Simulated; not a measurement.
# Sc2Ni2O6, a composed functional: a self-consistent calculation at fixed positions

Program: an electronic-structure code (development build), plane waves with its own PAW datasets. The cell is a known structure type with other elements put in, then strained and with its atoms displaced. It was generated, and needn't be a real material.

## Input

Lengths are in Å, energies in eV and positions fractional. Keys for the starting density, mixing and convergence are left out.

```yaml
crystal:
  lattice:
    - [2.577523, 4.311119, -0.017649]
    - [-2.65638, 4.356646, -0.001796]
    - [0.012114, -2.899287, 4.463239]
  atoms:
    - { symbol: Sc, position: [0.210268, 0.195073, 0.607784] }
    - { symbol: Sc, position: [0.701841, 0.721122, 0.139366] }
    - { symbol: Ni, position: [0.995698, 0.975979, 0.986341] }
    - { symbol: Ni, position: [0.530157, 0.495226, 0.520191] }
    - { symbol: O, position: [0.114621, 0.393368, 0.309754] }
    - { symbol: O, position: [0.791902, 0.105038, 0.317286] }
    - { symbol: O, position: [0.385896, 0.799519, 0.302373] }
    - { symbol: O, position: [0.306336, 0.902543, 0.821873] }
    - { symbol: O, position: [0.902286, 0.628815, 0.821588] }
    - { symbol: O, position: [0.613371, 0.273793, 0.803113] }
kpoints:
  mp_grid: { grid: [4, 4, 4], shift: [0.0, 0.5, 0.5] }
magnetization:
  spin_polarized: false
scf:
  occupations: { method: cold, width: 0.1769 }
  lower_state_search: "off"
hamiltonian:
  pseudopotentials: { kind: paw }
  xc: { exchange: { pbe: 0.9, slater: 0.1 }, correlation: vwn5 }
basis:
  ecutwfc: 420
```

## Result

- Free energy: -19469.1788 eV per cell, -1946.9179 eV per atom (its zero depends on the PAW datasets)
- Energy extrapolated to zero smearing: -19469.1715 eV per cell
- Valence electrons: 94
- k-points at the start of the run: 32
- Spin: not polarised

Electrons near each atom are the smooth valence density's integral over a sphere (radii in Å: Sc 1.40, Ni 1.38, O 0.95). The spheres may overlap, only waves up to 11 Å⁻¹ are summed, and the values aren't ionic charges.

| Atom | Electrons |
|---|---|
| Sc 1 | 10.49 |
| Sc 2 | 10.48 |
| Ni 3 | 18.37 |
| Ni 4 | 17.98 |
| O 5 | 5.71 |
| O 6 | 5.79 |
| O 7 | 5.77 |
| O 8 | 5.74 |
| O 9 | 5.80 |
| O 10 | 5.74 |

Long-wave Fourier components of the smooth valence density, as its integral over the cell times exp(-iG·r), in electrons:

| h k l | d, Å | Re | Im |
|---|---|---|---|
| 0 0 1 | 4.457 | -0.56 | 1.85 |
| 0 1 0 | 4.282 | 2.64 | 2.29 |
| 1 0 0 | 4.208 | -0.33 | 2.82 |
| 1 1 -1 | 4.128 | 0.79 | 1.77 |
| 0 1 -1 | 3.737 | 18.1 | 14.4 |
| 1 0 -1 | 3.715 | 18.8 | 8.67 |
| 1 1 0 | 3.629 | 17.3 | -9.12 |
| 0 1 1 | 2.691 | 28.1 | 12.1 |
| 1 0 1 | 2.662 | 26.6 | 5.87 |
| 1 1 -2 | 2.652 | 28.5 | -7.76 |
| 1 -1 0 | 2.617 | 23.9 | -4.05 |
| 1 2 -1 | 2.548 | 23.1 | 2.13 |
| 2 1 -1 | 2.510 | 24.5 | -1.47 |
| 1 0 -2 | 2.299 | 1.06 | -4.83 |

This state isn't known to be the ground state.
